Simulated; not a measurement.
# SeO4V, r2SCAN0: a self-consistent calculation at fixed positions

Program: an electronic-structure code (development build), plane waves with its own PAW datasets. The cell is a known structure type with other elements put in, at an estimated volume. It was generated, and needn't be a real material.

## Input

Lengths are in Å, energies in eV and positions fractional. Keys for the starting density, mixing and convergence are left out.

```yaml
crystal:
  lattice:
    - [0.0, 3.66615398, 3.66615398]
    - [3.66615398, 0.0, 3.66615398]
    - [3.66615398, 3.66615398, 0.0]
  atoms:
    - { symbol: Se, position: [0.0, 0.0, 0.0], spin: 0.0 }
    - { symbol: O, position: [0.88, 0.88, 0.88], spin: 0.0 }
    - { symbol: O, position: [0.88, 0.88, 0.36], spin: 0.0 }
    - { symbol: O, position: [0.36, 0.88, 0.88], spin: 0.0 }
    - { symbol: O, position: [0.88, 0.36, 0.88], spin: 0.0 }
    - { symbol: V, position: [0.75, 0.75, 0.75], spin: 1.4 }
  symmetry: { detect: false, time_reversal: true }
kpoints:
  mp_grid: { grid: [3, 3, 3], shift: [0, 0, 0] }
magnetization:
  spin_polarized: true
scf:
  occupations: { method: fermi_dirac }
hamiltonian:
  pseudopotentials: { kind: paw }
  xc: r2scan0
basis:
  ecutwfc: 500
```

## Result

The hybrid ran on the mesh above. Its free energy and density were then corrected to a 4×4×4 mesh, by adding the change that an r2SCAN run showed between the two meshes.

- Free energy: -10654.5985 eV per cell, -1775.7664 eV per atom (its zero depends on the PAW datasets)
- Valence electrons: 53
- k-points at the start of the run: 14
- Spin: collinear
- Total spin moment of the cell: about 2.8 μB

Electrons near each atom are the smooth valence density's integral over a sphere (radii in Å: Se 1.40, O 0.95, V 1.40). The spheres may overlap, only waves up to 11 Å⁻¹ are summed, and the values aren't ionic charges. The spin moments are the program's own, from other spheres that don't overlap.

| Atom | Electrons | Spin moment, μB |
|---|---|---|
| Se 1 | 20.54 | 0.05 |
| O 2 | 6.26 | 0.04 |
| O 3 | 6.26 | 0.04 |
| O 4 | 6.26 | 0.05 |
| O 5 | 6.26 | 0.05 |
| V 6 | 15.73 | 1.50 |

Long-wave Fourier components of the smooth valence density, as its integral over the cell times exp(-iG·r), in electrons:

| h k l | d, Å | Re | Im |
|---|---|---|---|
| 0 0 1 | 4.233 | 20.5 | 16.7 |
| 0 1 0 | 4.233 | 20.5 | 16.8 |
| 1 0 0 | 4.233 | 20.5 | 16.8 |
| 1 1 1 | 4.233 | 20.5 | -16.7 |
| 0 1 1 | 3.666 | 3.51 | 0.00 |
| 1 0 1 | 3.666 | 3.51 | 0.00 |
| 1 1 0 | 3.666 | 3.52 | -0.04 |
| 0 1 -1 | 2.592 | 17.1 | 0.02 |
| 1 0 -1 | 2.592 | 17.1 | 0.02 |
| 1 1 2 | 2.592 | 17.1 | 0.00 |
| 1 2 1 | 2.592 | 17.1 | 0.02 |
| 1 -1 0 | 2.592 | 17.1 | 0.00 |
| 2 1 1 | 2.592 | 17.1 | 0.02 |
| 0 1 2 | 2.211 | 3.69 | -1.41 |

This state isn't known to be the ground state. A hybrid can settle in a wrong state on a partly filled d or f shell, so these values are doubtful.
